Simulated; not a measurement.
# O8Bi4K4, LDA: a self-consistent calculation at fixed positions

Program: an electronic-structure code (development build), plane waves with its own PAW datasets. The cell is a slab in vacuum. It was generated, and needn't be a real material.

## Input

Lengths are in Å, energies in eV and positions fractional. Keys for the starting density, mixing and convergence are left out.

```yaml
crystal:
  lattice:
    - [5.521927, 0.0, 0.0]
    - [-0.142638, 5.622056, 0.0]
    - [0.0, 0.0, 24.98785658]
  atoms:
    - { symbol: O, position: [0.638431, 0.013262, 0.34880451] }
    - { symbol: O, position: [0.053074, 0.435503, 0.54328262] }
    - { symbol: O, position: [0.215141, 0.573371, 0.3575092] }
    - { symbol: O, position: [0.629347, 0.008104, 0.5556593] }
    - { symbol: O, position: [0.793104, 0.432282, 0.45593927] }
    - { symbol: O, position: [0.214392, 0.861818, 0.65119549] }
    - { symbol: O, position: [0.206585, 0.849417, 0.44690473] }
    - { symbol: O, position: [0.630737, 0.284367, 0.64236364] }
    - { symbol: Bi, position: [0.251475, 0.966679, 0.35326177] }
    - { symbol: Bi, position: [0.674678, 0.392241, 0.5506274] }
    - { symbol: Bi, position: [0.170493, 0.475659, 0.45094313] }
    - { symbol: Bi, position: [0.592196, 0.904871, 0.64824518] }
    - { symbol: K, position: [0.719545, 0.488032, 0.35378554] }
    - { symbol: K, position: [0.147072, 0.925143, 0.54853627] }
    - { symbol: K, position: [0.69746, 0.942532, 0.45195889] }
    - { symbol: K, position: [0.119832, 0.377589, 0.64779215] }
kpoints:
  mp_grid: { grid: [3, 3, 1], shift: [0.5, 0.0, 0.0] }
magnetization:
  spin_polarized: false
scf:
  occupations: { method: fermi_dirac }
hamiltonian:
  pseudopotentials: { kind: paw }
  xc: lda
basis:
  ecutwfc: 420
efield:
  axis: 3
  dipole_correction: true
```

## Result

- Free energy: -58768.7926 eV per cell, -3673.0495 eV per atom (its zero depends on the PAW datasets)
- Energy extrapolated to zero smearing: -58768.7919 eV per cell
- Valence electrons: 144
- k-points at the start of the run: 5
- Spin: not polarised

Electrons near each atom are the smooth valence density's integral over a sphere (radii in Å: O 0.95, Bi 1.40, K 1.40). The spheres may overlap, only waves up to 11 Å⁻¹ are summed, and the values aren't ionic charges.

| Atom | Electrons |
|---|---|
| O 1 | 5.48 |
| O 2 | 5.58 |
| O 3 | 5.51 |
| O 4 | 5.55 |
| O 5 | 5.57 |
| O 6 | 5.51 |
| O 7 | 5.56 |
| O 8 | 5.54 |
| Bi 9 | 12.70 |
| Bi 10 | 12.80 |
| Bi 11 | 12.85 |
| Bi 12 | 12.80 |
| K 13 | 7.87 |
| K 14 | 7.90 |
| K 15 | 7.90 |
| K 16 | 7.86 |

Long-wave Fourier components of the smooth valence density, as its integral over the cell times exp(-iG·r), in electrons:

| h k l | d, Å | Re | Im |
|---|---|---|---|
| 0 0 1 | 24.988 | -111 | 0.36 |
| 0 0 2 | 12.494 | 37.6 | -0.25 |
| 0 0 3 | 8.329 | 22.3 | -0.20 |
| 0 0 4 | 6.247 | -33.0 | 0.44 |
| 0 1 0 | 5.622 | 2.89 | 0.76 |
| 1 0 0 | 5.520 | -4.39 | -2.30 |
| 0 1 1 | 5.485 | 7.62 | 4.09 |
| 0 1 -1 | 5.485 | -3.66 | -2.02 |
| 1 0 1 | 5.390 | -8.08 | -4.41 |
| 1 0 -1 | 5.390 | 8.30 | 4.78 |
| 0 1 2 | 5.127 | -21.1 | -9.38 |
| 0 1 -2 | 5.127 | -2.52 | 0.16 |
| 1 0 2 | 5.049 | 21.5 | 11.3 |
| 1 0 -2 | 5.049 | -3.78 | -2.81 |

This state isn't known to be the ground state.
